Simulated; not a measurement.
# Cr2Se2, a composed functional: a self-consistent calculation at fixed positions

Program: an electronic-structure code (development build), plane waves with its own PAW datasets. The cell is a known structure type with other elements put in, then strained and with its atoms displaced. It was generated, and needn't be a real material.

## Input

Lengths are in Å, energies in eV and positions fractional. Keys for the starting density, mixing and convergence are left out.

```yaml
crystal:
  lattice:
    - [3.743533, 0.034271, 0.003317]
    - [-1.842087, 3.085434, -0.116458]
    - [0.005536, -0.221214, 6.15757]
  atoms:
    - { symbol: Cr, position: [0.0126, 0.020844, 0.970908] }
    - { symbol: Cr, position: [0.962797, 0.985511, 0.474043] }
    - { symbol: Se, position: [0.329828, 0.642058, 0.232329] }
    - { symbol: Se, position: [0.599947, 0.340386, 0.742812] }
kpoints:
  mp_grid: { grid: [6, 6, 3], shift: [0.5, 0.5, 0.0] }
magnetization:
  spin_polarized: false
scf:
  occupations: { method: fermi_dirac, width: 0.0115 }
  lower_state_search: "off"
hamiltonian:
  pseudopotentials: { kind: paw }
  xc: { exchange: { slater: 0.11, rpbe: 0.89 }, correlation: pbesol }
basis:
  ecutwfc: 420
```

## Result

- Free energy: -17687.5232 eV per cell, -4421.8808 eV per atom (its zero depends on the PAW datasets)
- Energy extrapolated to zero smearing: -17687.5207 eV per cell
- Valence electrons: 60
- k-points at the start of the run: 54
- Spin: not polarised

Electrons near each atom are the smooth valence density's integral over a sphere (radii in Å: Cr 1.40, Se 1.40). The spheres may overlap, only waves up to 11 Å⁻¹ are summed, and the values aren't ionic charges.

| Atom | Electrons |
|---|---|
| Cr 1 | 13.33 |
| Cr 2 | 13.18 |
| Se 3 | 15.19 |
| Se 4 | 15.20 |

Long-wave Fourier components of the smooth valence density, as the integral over the cell of the density times exp(-iG·r), in electrons:

| h k l | d, Å | Re | Im |
|---|---|---|---|
| 0 0 1 | 6.145 | 0.91 | 0.32 |
| 1 0 0 | 3.230 | 4.65 | -1.83 |
| 1 -1 0 | 3.177 | 14.4 | 1.05 |
| 0 1 0 | 3.096 | 6.08 | -1.11 |
| 0 0 2 | 3.073 | -3.88 | 3.09 |
| 1 0 -1 | 2.902 | 15.0 | -0.86 |
| 1 -1 1 | 2.869 | 20.0 | 4.28 |
| 0 1 -1 | 2.850 | -17.8 | -1.80 |
| 1 0 1 | 2.818 | -14.7 | -7.30 |
| 1 -1 -1 | 2.777 | -20.2 | -2.78 |
| 0 1 1 | 2.687 | 16.0 | 0.35 |
| 1 0 -2 | 2.267 | 26.6 | -3.14 |
| 0 1 -2 | 2.265 | 23.1 | -6.32 |
| 1 -1 2 | 2.254 | 18.3 | 8.03 |

This state isn't known to be the ground state. Spin polarisation was switched off, and a magnetic state may lie much lower.
